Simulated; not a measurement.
# Ru4Nb2, a composed functional: a self-consistent calculation at fixed positions

Program: an electronic-structure code (development build), plane waves with its own PAW datasets. The cell is a known structure type with other elements put in, at an estimated volume. It was generated, and needn't be a real material.

## Input

Lengths are in Å, energies in eV and positions fractional. Keys for the starting density, mixing and convergence are left out.

```yaml
crystal:
  lattice:
    - [0.0, 3.535401, 3.535401]
    - [3.535401, 0.0, 3.535401]
    - [3.535401, 3.535401, 0.0]
  atoms:
    - { symbol: Ru, position: [0.625, 0.625, 0.625] }
    - { symbol: Ru, position: [0.125, 0.625, 0.625] }
    - { symbol: Ru, position: [0.625, 0.625, 0.125] }
    - { symbol: Ru, position: [0.625, 0.125, 0.625] }
    - { symbol: Nb, position: [0.0, 0.0, 0.0] }
    - { symbol: Nb, position: [0.25, 0.25, 0.25] }
kpoints:
  mp_grid: { grid: [5, 5, 5], shift: [0.0, 0.0, 0.0] }
magnetization:
  spin_polarized: false
scf:
  occupations: { method: fermi_dirac }
  lower_state_search: "off"
hamiltonian:
  pseudopotentials: { kind: paw }
  xc: { exchange: { b88: 0.13, slater: 0.87 }, correlation: pbe }
basis:
  ecutwfc: 420
```

## Result

- Free energy: -31773.7171 eV per cell, -5295.6195 eV per atom (its zero depends on the PAW datasets)
- Energy extrapolated to zero smearing: -31773.6099 eV per cell
- Valence electrons: 90
- k-points at the start of the run: 10
- Spin: not polarised

Electrons near each atom are the smooth valence density's integral over a sphere (radii in Å: Ru 1.40, Nb 1.40). The spheres may overlap, only waves up to 11 Å⁻¹ are summed, and the values aren't ionic charges.

| Atom | Electrons |
|---|---|
| Ru 1 | 15.69 |
| Ru 2 | 15.69 |
| Ru 3 | 15.69 |
| Ru 4 | 15.69 |
| Nb 5 | 11.32 |
| Nb 6 | 11.32 |

Long-wave Fourier components of the smooth valence density, as its integral over the cell times exp(-iG·r), in electrons:

| h k l | d, Å | Re | Im |
|---|---|---|---|
| 0 0 1 | 4.082 | -8.06 | 8.06 |
| 0 1 0 | 4.082 | -8.06 | 8.06 |
| 1 0 0 | 4.082 | -8.06 | 8.06 |
| 1 1 1 | 4.082 | -8.06 | -8.06 |
| 0 1 -1 | 2.500 | 10.6 | 0.00 |
| 1 0 -1 | 2.500 | 10.6 | 0.00 |
| 1 1 2 | 2.500 | 10.6 | 0.00 |
| 1 2 1 | 2.500 | 10.6 | 0.00 |
| 1 -1 0 | 2.500 | 10.6 | 0.00 |
| 2 1 1 | 2.500 | 10.6 | 0.00 |
| 1 2 2 | 2.132 | 13.1 | -13.1 |
| 2 1 2 | 2.132 | 13.1 | -13.1 |
| 0 1 2 | 2.132 | 13.1 | 13.1 |
| 0 2 1 | 2.132 | 13.1 | 13.1 |

This state isn't known to be the ground state.
